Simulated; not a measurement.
# Rb2Sb2Al2O7, PBEsol: a self-consistent calculation at fixed positions

Program: an electronic-structure code (development build), plane waves with its own PAW datasets. The cell is a known structure type with other elements put in, at an estimated volume, with no exact symmetry. It was generated, and needn't be a real material.

## Input

Lengths are in Å, energies in eV and positions fractional. Keys for the starting density, mixing and convergence are left out.

```yaml
crystal:
  lattice:
    - [5.67784649, -0.04001731, 0.0207691]
    - [-2.87357985, 4.92057438, -0.00814984]
    - [0.02966484, 0.00368542, 8.21240456]
  atoms:
    - { symbol: Rb, position: [0.338581, 0.667005, 0.58554] }
    - { symbol: Rb, position: [0.694653, 0.342152, 0.430757] }
    - { symbol: Sb, position: [0.334105, 0.642438, 0.148281] }
    - { symbol: Sb, position: [0.655298, 0.27964, 0.84337] }
    - { symbol: Al, position: [0.988908, 0.995333, 0.210603] }
    - { symbol: Al, position: [0.99815, 0.981998, 0.783215] }
    - { symbol: O, position: [0.181486, 0.833652, 0.306501] }
    - { symbol: O, position: [0.162545, 0.318331, 0.305764] }
    - { symbol: O, position: [0.655238, 0.841832, 0.300412] }
    - { symbol: O, position: [0.816915, 0.157644, 0.718849] }
    - { symbol: O, position: [0.363331, 0.184553, 0.683312] }
    - { symbol: O, position: [0.823832, 0.647697, 0.73901] }
    - { symbol: O, position: [0.0124, 0.016663, 0.991028] }
kpoints:
  mp_grid: { grid: [4, 4, 3], shift: [0.0, 0.5, 0.5] }
magnetization:
  spin_polarized: false
scf:
  occupations: { method: fermi_dirac }
  lower_state_search: "off"
hamiltonian:
  pseudopotentials: { kind: paw }
  xc: pbesol
basis:
  ecutwfc: 420
```

## Result

- Free energy: -24233.0069 eV per cell, -1864.0775 eV per atom (its zero depends on the PAW datasets)
- Energy extrapolated to zero smearing: -24233.0069 eV per cell
- Valence electrons: 96
- k-points at the start of the run: 24
- Spin: not polarised

Electrons near each atom are the smooth valence density's integral over a sphere (radii in Å: Rb 1.40, Sb 1.40, Al 1.40, O 0.95). The spheres may overlap, only waves up to 11 Å⁻¹ are summed, and the values aren't ionic charges.

| Atom | Electrons |
|---|---|
| Rb 1 | 7.50 |
| Rb 2 | 7.51 |
| Sb 3 | 13.17 |
| Sb 4 | 13.97 |
| Al 5 | 3.82 |
| Al 6 | 4.18 |
| O 7 | 5.61 |
| O 8 | 5.71 |
| O 9 | 5.71 |
| O 10 | 5.91 |
| O 11 | 5.70 |
| O 12 | 5.79 |
| O 13 | 5.77 |

Long-wave Fourier components of the smooth valence density, as the integral over the cell of the density times exp(-iG·r), in electrons:

| h k l | d, Å | Re | Im |
|---|---|---|---|
| 0 0 1 | 8.212 | -1.23 | 1.81 |
| 1 -1 0 | 4.943 | -7.10 | 3.05 |
| 0 1 0 | 4.900 | -2.42 | -3.46 |
| 1 0 0 | 4.883 | -6.47 | 0.47 |
| 1 -1 1 | 4.246 | 23.3 | -1.43 |
| 1 -1 -1 | 4.224 | -15.9 | 4.74 |
| 0 1 1 | 4.210 | 23.3 | 2.22 |
| 1 0 1 | 4.209 | -16.9 | -1.14 |
| 0 1 -1 | 4.206 | -15.7 | -2.46 |
| 1 0 -1 | 4.184 | 24.1 | 2.19 |
| 0 0 2 | 4.106 | -23.1 | 2.89 |
| 1 -1 2 | 3.168 | 17.4 | -2.79 |
| 1 0 2 | 3.153 | -16.7 | 0.92 |
| 1 -1 -2 | 3.150 | -13.8 | 1.85 |

This state isn't known to be the ground state.
